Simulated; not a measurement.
# Ru3S4, PBE: a self-consistent calculation at fixed positions

Program: an electronic-structure code (development build), plane waves with its own PAW datasets. The cell is a known structure type with other elements put in, at an estimated volume. It was generated, and needn't be a real material.

## Input

Lengths are in Å, energies in eV and positions fractional. Keys for the starting density, mixing and convergence are left out.

```yaml
crystal:
  lattice:
    - [0.0, 3.468626, 0.0]
    - [2.80845, -1.734313, 5.16389]
    - [3.069753, 0.0, -5.16389]
  atoms:
    - { symbol: Ru, position: [0.5, 0.0, 0.5] }
    - { symbol: Ru, position: [0.76065, 0.5213, 0.7406] }
    - { symbol: Ru, position: [0.23935, 0.4787, 0.2594] }
    - { symbol: S, position: [0.62013, 0.24026, 0.28476] }
    - { symbol: S, position: [0.37987, 0.75974, 0.71524] }
    - { symbol: S, position: [0.13384, 0.26768, 0.79368] }
    - { symbol: S, position: [0.86616, 0.73232, 0.20632] }
kpoints:
  mp_grid: { grid: [6, 4, 4], shift: [0.0, 0.0, 0.0] }
magnetization:
  spin_polarized: false
scf:
  occupations: { method: fermi_dirac }
  lower_state_search: "off"
hamiltonian:
  pseudopotentials: { kind: paw }
  xc: pbe
basis:
  ecutwfc: 420
```

## Result

- Free energy: -21246.2896 eV per cell, -3035.1842 eV per atom (its zero depends on the PAW datasets)
- Energy extrapolated to zero smearing: -21246.2265 eV per cell
- Valence electrons: 72
- k-points at the start of the run: 52
- Spin: not polarised

Electrons near each atom are the smooth valence density's integral over a sphere (radii in Å: Ru 1.40, S 1.32). The spheres may overlap, only waves up to 11 Å⁻¹ are summed, and the values aren't ionic charges.

| Atom | Electrons |
|---|---|
| Ru 1 | 15.57 |
| Ru 2 | 15.61 |
| Ru 3 | 15.61 |
| S 4 | 5.71 |
| S 5 | 5.71 |
| S 6 | 5.65 |
| S 7 | 5.65 |

Long-wave Fourier components of the smooth valence density, as its integral over the cell times exp(-iG·r), in electrons:

| h k l | d, Å | Re | Im |
|---|---|---|---|
| 0 0 1 | 5.164 | -14.3 | 0.00 |
| 0 1 -1 | 5.164 | -8.37 | 0.00 |
| 0 1 0 | 5.053 | -13.4 | 0.00 |
| 1 0 0 | 3.281 | -9.34 | 0.00 |
| 1 -1 0 | 3.281 | -9.34 | 0.00 |
| 1 0 -1 | 3.004 | 23.4 | 0.00 |
| 1 -1 1 | 3.004 | 23.4 | 0.00 |
| 0 1 -2 | 3.004 | 23.7 | 0.00 |
| 0 1 1 | 2.938 | -11.2 | 0.00 |
| 0 2 -1 | 2.938 | -14.2 | 0.00 |
| 1 0 1 | 2.582 | -1.71 | 0.00 |
| 1 -1 -1 | 2.582 | -1.71 | 0.00 |
| 1 1 -1 | 2.582 | -14.0 | 0.00 |
| 1 -2 1 | 2.582 | -14.0 | 0.00 |

This state isn't known to be the ground state.
